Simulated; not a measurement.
# Si2Mo2Nd, r2SCAN: a self-consistent calculation at fixed positions

Program: an electronic-structure code (development build), plane waves with its own PAW datasets. The cell is a known structure type with other elements put in, at an estimated volume. It was generated, and needn't be a real material.

## Input

Lengths are in Å, energies in eV and positions fractional. Keys for the starting density, mixing and convergence are left out.

```yaml
crystal:
  lattice:
    - [0.0, 4.043678, 0.0]
    - [4.043678, 0.0, 0.0]
    - [2.021839, 2.021839, -5.412447]
  atoms:
    - { symbol: Si, position: [0.378, 0.378, 0.244] }
    - { symbol: Si, position: [0.622, 0.622, 0.756] }
    - { symbol: Mo, position: [0.75, 0.25, 0.5] }
    - { symbol: Mo, position: [0.25, 0.75, 0.5] }
    - { symbol: Nd, position: [0.0, 0.0, 0.0] }
kpoints:
  mp_grid: { grid: [5, 5, 4], shift: [0.0, 0.0, 0.5] }
magnetization:
  spin_polarized: false
scf:
  occupations: { method: fermi_dirac, width: 0.0416 }
  lower_state_search: standard
hamiltonian:
  pseudopotentials: { kind: paw }
  xc: r2scan
basis:
  ecutwfc: 500
```

## Result

- Free energy: -18557.6772 eV per cell, -3711.5354 eV per atom (its zero depends on the PAW datasets)
- Energy extrapolated to zero smearing: -18557.6199 eV per cell
- Valence electrons: 50
- k-points at the start of the run: 30
- Spin: not polarised

Electrons near each atom are the smooth valence density's integral over a sphere (radii in Å: Si 1.40, Mo 1.40, Nd 1.40). The spheres may overlap, only waves up to 11 Å⁻¹ are summed, and the values aren't ionic charges.

| Atom | Electrons |
|---|---|
| Si 1 | 3.93 |
| Si 2 | 3.93 |
| Mo 3 | 12.93 |
| Mo 4 | 12.93 |
| Nd 5 | 11.54 |

Long-wave Fourier components of the smooth valence density, as its integral over the cell times exp(-iG·r), in electrons:

| h k l | d, Å | Re | Im |
|---|---|---|---|
| 0 0 1 | 5.412 | -12.1 | 0.00 |
| 0 1 0 | 3.788 | 5.74 | 0.00 |
| 0 1 1 | 3.788 | 5.74 | 0.00 |
| 1 0 0 | 3.788 | 5.74 | 0.00 |
| 1 0 1 | 3.788 | 5.74 | 0.00 |
| 1 1 1 | 2.859 | -6.66 | 0.00 |
| 1 -1 0 | 2.859 | -6.66 | 0.00 |
| 0 0 2 | 2.706 | 17.6 | 0.00 |
| 0 1 2 | 2.692 | 6.69 | 0.00 |
| 0 1 -1 | 2.692 | 6.69 | 0.00 |
| 1 0 2 | 2.692 | 6.69 | 0.00 |
| 1 0 -1 | 2.692 | 6.69 | 0.00 |
| 1 1 0 | 2.528 | 17.6 | 0.00 |
| 1 1 2 | 2.528 | 17.6 | 0.00 |

This state isn't known to be the ground state.
